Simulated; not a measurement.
# Zn2Si2O8Au4, r2SCAN: a self-consistent calculation at fixed positions

Program: an electronic-structure code (development build), plane waves with its own PAW datasets. The cell is a known structure type with other elements put in, at an estimated volume. It was generated, and needn't be a real material.

## Input

Lengths are in Å, energies in eV and positions fractional. Keys for the starting density, mixing and convergence are left out.

```yaml
crystal:
  lattice:
    - [6.943975, 0.0, 0.0]
    - [0.0, 5.473663, 0.0]
    - [0.041256, 0.0, 5.397025]
  atoms:
    - { symbol: Zn, position: [0.0, 0.192, 0.001] }
    - { symbol: Zn, position: [0.5, 0.808, 0.501] }
    - { symbol: Si, position: [0.252, 0.698, 0.022] }
    - { symbol: Si, position: [0.752, 0.302, 0.522] }
    - { symbol: O, position: [0.712, 0.587, 0.429] }
    - { symbol: O, position: [0.212, 0.413, 0.929] }
    - { symbol: Au, position: [0.5, 0.198, 0.001] }
    - { symbol: Au, position: [0.0, 0.802, 0.501] }
    - { symbol: O, position: [0.299, 0.705, 0.303] }
    - { symbol: O, position: [0.799, 0.295, 0.803] }
    - { symbol: Au, position: [0.75, 0.7, 0.0] }
    - { symbol: Au, position: [0.25, 0.3, 0.5] }
    - { symbol: O, position: [0.95, 0.212, 0.352] }
    - { symbol: O, position: [0.45, 0.788, 0.852] }
    - { symbol: O, position: [0.566, 0.15, 0.44] }
    - { symbol: O, position: [0.066, 0.85, 0.94] }
kpoints:
  mp_grid: { grid: [3, 4, 4], shift: [0.0, 0.0, 0.0] }
magnetization:
  spin_polarized: false
scf:
  occupations: { method: tetrahedron }
  lower_state_search: "off"
hamiltonian:
  pseudopotentials: { kind: paw }
  xc: r2scan
basis:
  ecutwfc: 500
```

## Result

- Free energy: -65130.5448 eV per cell, -4070.6590 eV per atom (its zero depends on the PAW datasets)
- Valence electrons: 156
- k-points at the start of the run: 21
- Spin: not polarised

Electrons near each atom are the smooth valence density's integral over a sphere (radii in Å: Zn 1.40, Si 1.40, O 0.95, Au 1.40). The spheres may overlap, only waves up to 11 Å⁻¹ are summed, and the values aren't ionic charges.

| Atom | Electrons |
|---|---|
| Zn 1 | 12.11 |
| Zn 2 | 12.11 |
| Si 3 | 7.24 |
| Si 4 | 7.24 |
| O 5 | 5.81 |
| O 6 | 5.81 |
| Au 7 | 17.67 |
| Au 8 | 17.67 |
| O 9 | 5.92 |
| O 10 | 5.92 |
| Au 11 | 17.67 |
| Au 12 | 17.67 |
| O 13 | 5.78 |
| O 14 | 5.78 |
| O 15 | 5.85 |
| O 16 | 5.85 |

Long-wave Fourier components of the smooth valence density, as its integral over the cell times exp(-iG·r), in electrons:

| h k l | d, Å | Re | Im |
|---|---|---|---|
| 0 1 0 | 5.474 | 2.79 | 0.00 |
| 1 1 0 | 4.299 | -13.7 | 3.50 |
| 1 -1 0 | 4.299 | 13.7 | -3.50 |
| 1 0 1 | 4.277 | -5.32 | 13.7 |
| 1 0 -1 | 4.246 | -2.42 | 14.2 |
| 0 1 1 | 3.843 | 0.73 | -8.89 |
| 0 1 -1 | 3.843 | -0.73 | -8.89 |
| 2 0 0 | 3.472 | 13.2 | -0.25 |
| 1 1 1 | 3.370 | 0.10 | -4.76 |
| 1 -1 1 | 3.370 | 0.10 | -4.76 |
| 1 1 -1 | 3.355 | -0.92 | -1.83 |
| 1 -1 -1 | 3.355 | -0.92 | -1.83 |
| 2 1 0 | 2.932 | 34.9 | -0.55 |
| 2 -1 0 | 2.932 | 34.9 | -0.55 |

This state isn't known to be the ground state.
